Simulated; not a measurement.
# AgLi2Pb, PBE with spin-orbit coupling: a self-consistent calculation at fixed positions

Program: an electronic-structure code (development build), plane waves with its own PAW datasets. The cell is strained, with displaced atoms. It was generated, and needn't be a real material.

## Input

Lengths are in Å, energies in eV and positions fractional. Keys for the starting density, mixing and convergence are left out.

```yaml
crystal:
  lattice:
    - [-0.028057, 3.292698, 3.400119]
    - [3.329906, -0.038749, 3.410811]
    - [3.364063, 3.337547, -0.072905]
  atoms:
    - { symbol: Ag, position: [0.808527, 0.721677, 0.710457] }
    - { symbol: Li, position: [0.235475, 0.289099, 0.253125] }
    - { symbol: Pb, position: [0.928611, 0.074285, 0.010201] }
    - { symbol: Li, position: [0.490594, 0.531708, 0.508383] }
kpoints:
  mp_grid: { grid: [5, 5, 5], shift: [0.5, 0.5, 0.0] }
magnetization:
  noncollinear: true
  spin_orbit: true
scf:
  occupations: { method: fermi_dirac, width: 0.1093 }
hamiltonian:
  pseudopotentials: { kind: paw_fr }
  xc: pbe
basis:
  ecutwfc: 420
```

## Result

- Free energy: -19948.0728 eV per cell, -4987.0182 eV per atom (its zero depends on the PAW datasets)
- Energy extrapolated to zero smearing: -19948.0490 eV per cell
- Valence electrons: 39
- k-points at the start of the run: 63
- Spin: spinor wavefunctions, with every site's spin moment under 0.01 μB

Electrons near each atom are the smooth valence density's integral over a sphere (radii in Å: Ag 1.40, Li 1.40, Pb 1.40). The spheres may overlap, only waves up to 11 Å⁻¹ are summed, and the values aren't ionic charges.

| Atom | Electrons |
|---|---|
| Ag 1 | 18.13 |
| Li 2 | 2.65 |
| Pb 3 | 12.20 |
| Li 4 | 2.60 |

Long-wave Fourier components of the smooth valence density, as the integral over the cell of the density times exp(-iG·r), in electrons:

| h k l | d, Å | Re | Im |
|---|---|---|---|
| 0 0 1 | 3.958 | 3.71 | 11.8 |
| 0 1 0 | 3.906 | 3.24 | 8.66 |
| 1 0 0 | 3.889 | 11.9 | 15.6 |
| 1 1 1 | 3.848 | 8.51 | -12.9 |
| 1 1 0 | 3.441 | -4.99 | 2.48 |
| 0 1 1 | 3.361 | -5.15 | -9.86 |
| 1 0 1 | 3.334 | -5.74 | 4.60 |
| 1 0 -1 | 2.426 | 16.8 | -2.87 |
| 0 1 -1 | 2.424 | 18.9 | -3.56 |
| 1 2 1 | 2.382 | 17.7 | -1.76 |
| 1 1 2 | 2.369 | 18.3 | 1.58 |
| 2 1 1 | 2.365 | 18.1 | -1.46 |
| 1 -1 0 | 2.365 | 15.1 | 0.02 |
| 1 1 -1 | 2.090 | 6.56 | 6.83 |

This state isn't known to be the ground state.
